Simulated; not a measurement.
# Cl6HfSb4, a composed functional: a self-consistent calculation at fixed positions

Program: an electronic-structure code (development build), plane waves with its own PAW datasets. The cell is a known structure type with other elements put in, at an estimated volume. It was generated, and needn't be a real material.

## Input

Lengths are in Å, energies in eV and positions fractional. Keys for the starting density, mixing and convergence are left out.

```yaml
crystal:
  lattice:
    - [6.577007, 0.0, 0.0]
    - [0.608024, 6.604408, 0.0]
    - [1.8879, 1.95236, 7.150175]
  atoms:
    - { symbol: Cl, position: [0.1227, 0.6477, 0.1084] }
    - { symbol: Cl, position: [0.8773, 0.3523, 0.8916] }
    - { symbol: Hf, position: [0.0, 0.0, 0.0] }
    - { symbol: Cl, position: [0.2157, 0.0229, 0.6954] }
    - { symbol: Cl, position: [0.7843, 0.9771, 0.3046] }
    - { symbol: Cl, position: [0.27, 0.127, 0.0884] }
    - { symbol: Cl, position: [0.73, 0.873, 0.9116] }
    - { symbol: Sb, position: [0.50408, 0.4202, 0.28775] }
    - { symbol: Sb, position: [0.49592, 0.5798, 0.71225] }
    - { symbol: Sb, position: [0.27738, 0.68076, 0.45809] }
    - { symbol: Sb, position: [0.72262, 0.31924, 0.54191] }
kpoints:
  mp_grid: { grid: [3, 3, 3], shift: [0.0, 0.5, 0.0] }
magnetization:
  spin_polarized: false
scf:
  occupations: { method: fermi_dirac, width: 0.0307 }
  lower_state_search: "off"
hamiltonian:
  pseudopotentials: { kind: paw }
  xc: { exchange: r2scan, correlation: pbe }
basis:
  ecutwfc: 500
```

## Result

- Free energy: -48235.8642 eV per cell, -4385.0786 eV per atom (its zero depends on the PAW datasets)
- Energy extrapolated to zero smearing: -48235.8539 eV per cell
- Valence electrons: 128
- k-points at the start of the run: 14
- Spin: not polarised

Electrons near each atom are the smooth valence density's integral over a sphere (radii in Å: Cl 1.28, Hf 1.40, Sb 1.40). The spheres may overlap, only waves up to 11 Å⁻¹ are summed, and the values aren't ionic charges.

| Atom | Electrons |
|---|---|
| Cl 1 | 6.32 |
| Cl 2 | 6.32 |
| Hf 3 | 24.19 |
| Cl 4 | 6.32 |
| Cl 5 | 6.32 |
| Cl 6 | 6.31 |
| Cl 7 | 6.31 |
| Sb 8 | 13.10 |
| Sb 9 | 13.10 |
| Sb 10 | 13.12 |
| Sb 11 | 13.12 |

Long-wave Fourier components of the smooth valence density, as its integral over the cell times exp(-iG·r), in electrons:

| h k l | d, Å | Re | Im |
|---|---|---|---|
| 0 0 1 | 7.150 | 7.93 | 0.00 |
| 1 0 0 | 6.372 | 2.74 | 0.00 |
| 0 1 0 | 6.371 | 2.78 | 0.00 |
| 0 1 1 | 5.536 | 32.6 | 0.00 |
| 1 0 1 | 5.421 | 30.2 | 0.00 |
| 1 1 1 | 4.669 | 13.4 | 0.00 |
| 1 1 0 | 4.563 | 57.7 | 0.00 |
| 1 -1 0 | 4.450 | 21.9 | 0.00 |
| 1 0 -1 | 4.289 | 38.9 | 0.00 |
| 0 1 -1 | 4.235 | 34.7 | 0.00 |
| 1 -1 -1 | 3.816 | 32.2 | 0.00 |
| 1 -1 1 | 3.741 | 24.6 | 0.00 |
| 0 0 2 | 3.575 | 17.7 | 0.00 |
| 0 1 2 | 3.541 | 17.7 | 0.00 |

This state isn't known to be the ground state.
